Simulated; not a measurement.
# N4Sb2U4, PBE +U: a self-consistent calculation at fixed positions

Program: an electronic-structure code (development build), plane waves with its own PAW datasets. The cell matches entry 2106248 of the Crystallography Open Database, at 1.008 times its volume per atom.

## Input

Lengths are in Å, energies in eV and positions fractional. Keys for the starting density, mixing and convergence are left out.

```yaml
crystal:
  lattice:
    - [-3.90392404, 3.90392404, 12.36949463]
    - [1.95196202, -1.95196202, 6.18474732]
    - [1.95196202, 1.95196202, -6.18474732]
  atoms:
    - { symbol: "N", position: [0.125, 0.75, 0.5] }
    - { symbol: "N", position: [0.625, 0.75, 0.5] }
    - { symbol: "N", position: [0.375, 0.25, 0.5] }
    - { symbol: "N", position: [0.875, 0.25, 0.5] }
    - { symbol: Sb, position: [0.0, 0.0, 0.0] }
    - { symbol: Sb, position: [0.5, 0.0, 0.0] }
    - { symbol: U, position: [0.172, 0.344, 0.0] }
    - { symbol: U, position: [0.672, 0.344, 0.0] }
    - { symbol: U, position: [0.328, 0.656, 0.0] }
    - { symbol: U, position: [0.828, 0.656, 0.0] }
kpoints:
  mp_grid: { grid: [3, 5, 6], shift: [0.5, 0.5, 0.5] }
magnetization:
  spin_polarized: true
scf:
  occupations: { method: gaussian, width: 0.1095 }
hamiltonian:
  pseudopotentials: { kind: paw }
  xc: pbe
  hubbard:
    projectors: all-electron-ortho-atomic
    sites: [{ species: U, l: f, u_eff: 6.57 }]
basis:
  ecutwfc: 420
```

## Result

- Free energy: -70865.8741 eV per cell, -7086.5874 eV per atom (its zero depends on the PAW datasets)
- Energy extrapolated to zero smearing: -70865.8658 eV per cell
- Valence electrons: 106
- k-points at the start of the run: 45
- Spin: collinear
- Total spin moment of the cell: about 7.2 μB

Electrons near each atom are the smooth valence density's integral over a sphere (radii in Å: N 1.02, Sb 1.40, U 1.40). The spheres may overlap, only waves up to 11 Å⁻¹ are summed, and the values aren't ionic charges. The spin moments are the program's own, from other spheres that don't overlap.

| Atom | Electrons | Spin moment, μB |
|---|---|---|
| N 1 | 5.07 | -0.12 |
| N 2 | 5.07 | -0.12 |
| N 3 | 5.07 | -0.12 |
| N 4 | 5.07 | -0.12 |
| Sb 5 | 13.22 | -0.12 |
| Sb 6 | 13.22 | -0.12 |
| U 7 | 10.99 | 1.64 |
| U 8 | 10.99 | 1.64 |
| U 9 | 10.99 | 1.64 |
| U 10 | 10.99 | 1.64 |

Long-wave Fourier components of the smooth valence density, as the integral over the cell of the density times exp(-iG·r), in electrons:

| h k l | d, Å | Re | Im |
|---|---|---|---|
| 2 1 -1 | 6.185 | -9.21 | 0.00 |
| 0 1 -1 | 3.723 | 4.68 | 0.00 |
| 0 1 0 | 3.723 | 4.68 | 0.00 |
| 2 0 -1 | 3.723 | 4.68 | 0.00 |
| 2 0 0 | 3.723 | 4.68 | 0.00 |
| 4 2 -2 | 3.092 | 16.5 | 0.00 |
| 2 2 -2 | 2.835 | 36.2 | 0.00 |
| 2 2 -1 | 2.835 | 36.2 | 0.00 |
| 4 1 -2 | 2.835 | 36.2 | 0.00 |
| 4 1 -1 | 2.835 | 36.2 | 0.00 |
| 2 -1 0 | 2.760 | 22.2 | 0.00 |
| 0 0 1 | 2.760 | 22.2 | 0.00 |
| 0 2 -1 | 2.521 | 21.1 | 0.00 |
| 2 1 -2 | 2.521 | 21.0 | 0.00 |

This state isn't known to be the ground state. An open f shell has many self-consistent states, and a run often ends in a higher one.
